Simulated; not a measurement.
# CaMn3N, a composed functional: a self-consistent calculation at fixed positions

Program: an electronic-structure code (development build), plane waves with its own PAW datasets. The cell is a crystal's, with a point defect. It was generated, and needn't be a real material.

## Input

Lengths are in Å, energies in eV and positions fractional. Keys for the starting density, mixing and convergence are left out.

```yaml
crystal:
  lattice:
    - [4.048039, -0.108538, -0.043104]
    - [-0.108538, 4.060837, 0.060675]
    - [-0.043104, 0.060675, 3.983797]
  atoms:
    - { symbol: Ca, position: [0.01759, 0.0069, 0.998531] }
    - { symbol: Mn, position: [0.999904, 0.511625, 0.496324] }
    - { symbol: Mn, position: [0.507336, 0.004713, 0.502669] }
    - { symbol: Mn, position: [0.498625, 0.487013, 0.006918] }
    - { symbol: "N", position: [0.491258, 0.500078, 0.50284] }
kpoints:
  mp_grid: { grid: [5, 5, 5], shift: [0.0, 0.5, 0.5] }
magnetization:
  spin_polarized: false
scf:
  occupations: { method: fermi_dirac }
  lower_state_search: "off"
hamiltonian:
  pseudopotentials: { kind: paw }
  xc: { exchange: r2scan, correlation: pbe }
basis:
  ecutwfc: 500
```

## Result

- Free energy: -13913.4728 eV per cell, -2782.6946 eV per atom (its zero depends on the PAW datasets)
- Energy extrapolated to zero smearing: -13913.3072 eV per cell
- Valence electrons: 60
- k-points at the start of the run: 63
- Spin: not polarised

Electrons near each atom are the smooth valence density's integral over a sphere (radii in Å: Ca 1.40, Mn 1.40, N 1.02). The spheres may overlap, only waves up to 11 Å⁻¹ are summed, and the values aren't ionic charges.

| Atom | Electrons |
|---|---|
| Ca 1 | 8.85 |
| Mn 2 | 14.74 |
| Mn 3 | 14.73 |
| Mn 4 | 14.82 |
| N 5 | 5.03 |

Long-wave Fourier components of the smooth valence density, as its integral over the cell times exp(-iG·r), in electrons:

| h k l | d, Å | Re | Im |
|---|---|---|---|
| 0 1 0 | 4.055 | -8.91 | -0.78 |
| 1 0 0 | 4.043 | -8.98 | -0.53 |
| 0 0 1 | 3.982 | -8.92 | -0.48 |
| 1 -1 0 | 2.942 | -1.53 | -1.54 |
| 0 1 1 | 2.884 | -1.53 | -0.67 |
| 1 0 -1 | 2.866 | -1.58 | -1.01 |
| 1 0 1 | 2.809 | -1.59 | -0.93 |
| 0 1 -1 | 2.800 | -1.53 | -2.31 |
| 1 1 0 | 2.790 | -1.61 | 1.76 |
| 1 -1 -1 | 2.408 | 28.5 | -0.36 |
| 1 -1 1 | 2.327 | 27.5 | -0.81 |
| 1 1 1 | 2.292 | 27.1 | -1.52 |
| 1 1 -1 | 2.278 | 26.9 | -1.05 |
| 0 2 0 | 2.028 | 28.4 | -0.66 |

This state isn't known to be the ground state.
